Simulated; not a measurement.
# TiO3Y, PBE +U: a self-consistent calculation at fixed positions

Program: an electronic-structure code (development build), plane waves with its own PAW datasets. The cell is a known structure type with other elements put in, at an estimated volume. It was generated, and needn't be a real material.

## Input

Lengths are in Å, energies in eV and positions fractional. Keys for the starting density, mixing and convergence are left out.

```yaml
crystal:
  lattice:
    - [3.99066304, 0.0, 0.0]
    - [0.0, 3.99066304, 0.0]
    - [0.0, 0.0, 3.99066304]
  symmetry: { detect: false, time_reversal: true }
  atoms:
    - { symbol: Ti, position: [0.0, 0.0, 0.0], spin: 1.0 }
    - { symbol: O, position: [0.5, 0.0, 0.0] }
    - { symbol: O, position: [0.0, 0.5, 0.0] }
    - { symbol: O, position: [0.0, 0.0, 0.5] }
    - { symbol: "Y", position: [0.5, 0.5, 0.5] }
kpoints:
  mp_grid: { grid: [5, 5, 5], shift: [0.0, 0.0, 0.0] }
magnetization:
  spin_polarized: true
scf:
  occupations: { method: fermi_dirac, width: 0.0766 }
hamiltonian:
  pseudopotentials: { kind: paw }
  xc: pbe
  hubbard:
    projectors: all-electron-ortho-atomic
    sites: [{ species: Ti, l: d, u_eff: 6.39 }]
basis:
  ecutwfc: 420
```

## Result

- Free energy: -8053.1043 eV per cell, -1610.6209 eV per atom (its zero depends on the PAW datasets)
- Energy extrapolated to zero smearing: -8053.1033 eV per cell
- Valence electrons: 41
- k-points at the start of the run: 63
- Spin: collinear
- Total spin moment of the cell: about 1.0 μB

Electrons near each atom are the smooth valence density's integral over a sphere (radii in Å: Ti 1.40, O 0.95, Y 1.40). The spheres may overlap, only waves up to 11 Å⁻¹ are summed, and the values aren't ionic charges. The spin moments are the program's own, from other spheres that don't overlap.

| Atom | Electrons | Spin moment, μB |
|---|---|---|
| Ti 1 | 11.79 | 0.70 |
| O 2 | 5.72 | 0.01 |
| O 3 | 5.73 | -0.01 |
| O 4 | 5.73 | -0.01 |
| Y 5 | 8.51 | 0.02 |

Eigenvalues of the Hubbard occupation matrices (spin up; spin down):

- Ti 1 3d: 0.09 0.10 0.21 0.22 0.97; 0.07 0.08 0.09 0.20 0.21

Long-wave Fourier components of the smooth valence density, as the integral over the cell of the density times exp(-iG·r), in electrons:

| h k l | d, Å | Re | Im |
|---|---|---|---|
| 0 0 1 | 3.991 | 7.20 | 0.00 |
| 0 1 0 | 3.991 | 7.20 | 0.00 |
| 1 0 0 | 3.991 | 7.13 | 0.00 |
| 0 1 1 | 2.822 | 7.20 | 0.00 |
| 0 1 -1 | 2.822 | 7.44 | 0.00 |
| 1 0 1 | 2.822 | 7.30 | 0.00 |
| 1 0 -1 | 2.822 | 7.30 | 0.00 |
| 1 1 0 | 2.822 | 7.30 | 0.00 |
| 1 -1 0 | 2.822 | 7.30 | 0.00 |
| 1 1 1 | 2.304 | -8.92 | 0.00 |
| 1 1 -1 | 2.304 | -8.80 | 0.00 |
| 1 -1 1 | 2.304 | -8.80 | 0.00 |
| 1 -1 -1 | 2.304 | -8.92 | 0.00 |
| 0 0 2 | 1.995 | 16.8 | 0.00 |

This state isn't known to be the ground state.
